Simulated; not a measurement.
# O6RuK2Ho, PBE +U: a self-consistent calculation at fixed positions

Program: an electronic-structure code (development build), plane waves with its own PAW datasets. The cell is a known structure type with other elements put in, then strained and with its atoms displaced. It was generated, and needn't be a real material.

## Input

Lengths are in Å, energies in eV and positions fractional. Keys for the starting density, mixing and convergence are left out.

```yaml
crystal:
  lattice:
    - [0.068132, 3.984976, 4.102952]
    - [4.019186, -0.047786, 4.21887]
    - [4.032921, 4.114629, -0.061521]
  atoms:
    - { symbol: O, position: [0.775504, 0.212677, 0.243643], spin: 0.0 }
    - { symbol: O, position: [0.220361, 0.764945, 0.24043], spin: 0.0 }
    - { symbol: O, position: [0.223707, 0.743152, 0.781151], spin: 0.0 }
    - { symbol: O, position: [0.775712, 0.229923, 0.770016], spin: 0.0 }
    - { symbol: O, position: [0.240078, 0.240228, 0.770703], spin: 0.0 }
    - { symbol: O, position: [0.776213, 0.770722, 0.23636], spin: 0.0 }
    - { symbol: Ru, position: [0.998804, 0.00599, 0.995575], spin: 2.0 }
    - { symbol: K, position: [0.237333, 0.263087, 0.246857], spin: 0.0 }
    - { symbol: K, position: [0.743889, 0.75682, 0.753868], spin: 0.0 }
    - { symbol: Ho, position: [0.495141, 0.48843, 0.518604], spin: -4.0 }
kpoints:
  mp_grid: { grid: [4, 4, 4], shift: [0.0, 0.0, 0.5] }
magnetization:
  spin_polarized: true
scf:
  occupations: { method: fermi_dirac, width: 0.0329 }
hamiltonian:
  pseudopotentials: { kind: paw }
  xc: pbe
  hubbard:
    projectors: all-electron-ortho-atomic
    sites:
      - { species: Ho, l: f, u_eff: 3.24 }
      - { species: Ru, l: d, u_eff: 3.36 }
    double_counting: amf
basis:
  ecutwfc: 420
```

## Result

- Free energy: -23682.5524 eV per cell, -2368.2552 eV per atom (its zero depends on the PAW datasets)
- Energy extrapolated to zero smearing: -23682.5477 eV per cell
- Valence electrons: 91
- k-points at the start of the run: 32
- Spin: collinear
- Total spin moment of the cell: about -3.5 μB

Electrons near each atom are the smooth valence density's integral over a sphere (radii in Å: O 0.95, Ru 1.40, K 1.40, Ho 1.40). The spheres may overlap, only waves up to 11 Å⁻¹ are summed, and the values aren't ionic charges. The spin moments are the program's own, from other spheres that don't overlap.

| Atom | Electrons | Spin moment, μB |
|---|---|---|
| O 1 | 5.72 | 0.07 |
| O 2 | 5.65 | 0.01 |
| O 3 | 5.71 | 0.04 |
| O 4 | 5.72 | 0.00 |
| O 5 | 5.66 | 0.02 |
| O 6 | 5.63 | 0.03 |
| Ru 7 | 16.35 | 0.19 |
| K 8 | 7.89 | 0.00 |
| K 9 | 7.89 | 0.00 |
| Ho 10 | 19.22 | -3.85 |

Long-wave Fourier components of the smooth valence density, as its integral over the cell times exp(-iG·r), in electrons:

| h k l | d, Å | Re | Im |
|---|---|---|---|
| 0 0 1 | 4.792 | -0.63 | 2.17 |
| 0 1 0 | 4.768 | -1.49 | -1.50 |
| 1 1 1 | 4.701 | -1.50 | 0.10 |
| 1 0 0 | 4.595 | 0.59 | -0.51 |
| 1 1 0 | 4.188 | 25.4 | 4.01 |
| 1 0 1 | 4.070 | 25.5 | -3.02 |
| 0 1 1 | 3.991 | 25.2 | -1.37 |
| 0 1 -1 | 2.984 | 23.6 | 2.93 |
| 1 2 1 | 2.910 | 23.7 | -0.68 |
| 1 1 2 | 2.880 | 23.2 | -2.25 |
| 1 0 -1 | 2.869 | 23.3 | 2.29 |
| 2 1 1 | 2.858 | 23.5 | 2.64 |
| 1 -1 0 | 2.821 | 23.1 | 2.04 |
| 1 2 0 | 2.543 | -5.44 | -2.26 |

This state isn't known to be the ground state. An open f shell has many self-consistent states, and a run often ends in a higher one.
